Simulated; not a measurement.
# Ni2Cr4S8, a composed functional +U: a self-consistent calculation at fixed positions

Program: an electronic-structure code (development build), plane waves with its own PAW datasets. The cell is a slab in vacuum. It was generated, and needn't be a real material.

## Input

Lengths are in Å, energies in eV and positions fractional. Keys for the starting density, mixing and convergence are left out.

```yaml
crystal:
  lattice:
    - [6.820096, 0.0, 0.0]
    - [-3.632858, -6.23881, 0.0]
    - [0.0, 0.0, 13.395341]
  atoms:
    - { symbol: Ni, position: [0.894828, 0.062813, 0.097469], spin: 2.0 }
    - { symbol: Ni, position: [0.622151, 0.426253, 0.228428], spin: 2.0 }
    - { symbol: Cr, position: [0.575571, 0.856425, 0.384855], spin: 3.0 }
    - { symbol: Cr, position: [0.093173, 0.863592, 0.374446], spin: 3.0 }
    - { symbol: Cr, position: [0.07814, 0.368438, 0.376331], spin: 3.0 }
    - { symbol: Cr, position: [0.266863, 0.756015, 0.158149], spin: 3.0 }
    - { symbol: S, position: [0.93995, 0.559547, 0.303662] }
    - { symbol: S, position: [0.109277, 0.924616, 0.052767] }
    - { symbol: S, position: [0.359871, 0.051267, 0.26779] }
    - { symbol: S, position: [0.921168, 0.068362, 0.27646] }
    - { symbol: S, position: [0.407565, 0.546217, 0.255024] }
    - { symbol: S, position: [0.556822, 0.880856, 0.045576] }
    - { symbol: S, position: [0.617387, 0.428704, 0.06356] }
    - { symbol: S, position: [0.084938, 0.447559, 0.038739] }
kpoints:
  mp_grid: { grid: [3, 3, 1], shift: [0.5, 0.0, 0.0] }
magnetization:
  spin_polarized: true
scf:
  occupations: { method: methfessel_paxton, width: 0.0294 }
hamiltonian:
  pseudopotentials: { kind: paw }
  xc: { exchange: { slater: 0.7, pbe: 0.3 }, correlation: pbesol }
  hubbard:
    projectors: all-electron-ortho-atomic
    sites:
      - { species: Cr, l: d, u: 2.31, j: 0.76 }
      - { species: Ni, l: d, u: 6.75, j: 0.88 }
basis:
  ecutwfc: 420
```

## Result

- Free energy: -31803.7220 eV per cell, -2271.6944 eV per atom (its zero depends on the PAW datasets)
- Energy extrapolated to zero smearing: -31803.7219 eV per cell
- Valence electrons: 140
- k-points at the start of the run: 5
- Spin: collinear
- Total spin moment of the cell: about 16.9 μB

Electrons near each atom are the smooth valence density's integral over a sphere (radii in Å: Ni 1.38, Cr 1.40, S 1.32). The spheres may overlap, only waves up to 11 Å⁻¹ are summed, and the values aren't ionic charges. The spin moments are the program's own, from other spheres that don't overlap.

| Atom | Electrons | Spin moment, μB |
|---|---|---|
| Ni 1 | 17.62 | 1.06 |
| Ni 2 | 18.05 | 0.66 |
| Cr 3 | 12.81 | 3.79 |
| Cr 4 | 13.41 | 2.88 |
| Cr 5 | 13.16 | 3.21 |
| Cr 6 | 13.28 | 2.51 |
| S 7 | 5.63 | -0.11 |
| S 8 | 5.07 | 0.05 |
| S 9 | 5.35 | -0.16 |
| S 10 | 5.27 | -0.20 |
| S 11 | 5.37 | -0.17 |
| S 12 | 5.22 | -0.06 |
| S 13 | 4.89 | 0.01 |
| S 14 | 4.94 | 0.03 |

Long-wave Fourier components of the smooth valence density, as the integral over the cell of the density times exp(-iG·r), in electrons:

| h k l | d, Å | Re | Im |
|---|---|---|---|
| 0 0 1 | 13.395 | 13.3 | -97.1 |
| 0 0 2 | 6.698 | -16.8 | 0.54 |
| 0 1 0 | 6.239 | 7.03 | 10.1 |
| 1 -1 0 | 6.073 | -3.43 | 10.2 |
| 1 0 0 | 5.894 | 11.3 | -0.48 |
| 0 1 1 | 5.655 | 10.6 | -4.16 |
| 0 1 -1 | 5.655 | -1.24 | -6.04 |
| 1 -1 1 | 5.531 | 2.80 | 3.22 |
| 1 -1 -1 | 5.531 | 2.71 | -0.41 |
| 1 0 1 | 5.395 | -0.36 | 3.59 |
| 1 0 -1 | 5.395 | 0.23 | 9.61 |
| 0 1 2 | 4.565 | 12.2 | -0.50 |
| 0 1 -2 | 4.565 | 23.5 | 6.41 |
| 1 -1 2 | 4.499 | -2.50 | 16.9 |

A later search on this cell and these settings reached a state 9.5 meV per atom lower, so the state above isn't the ground state.
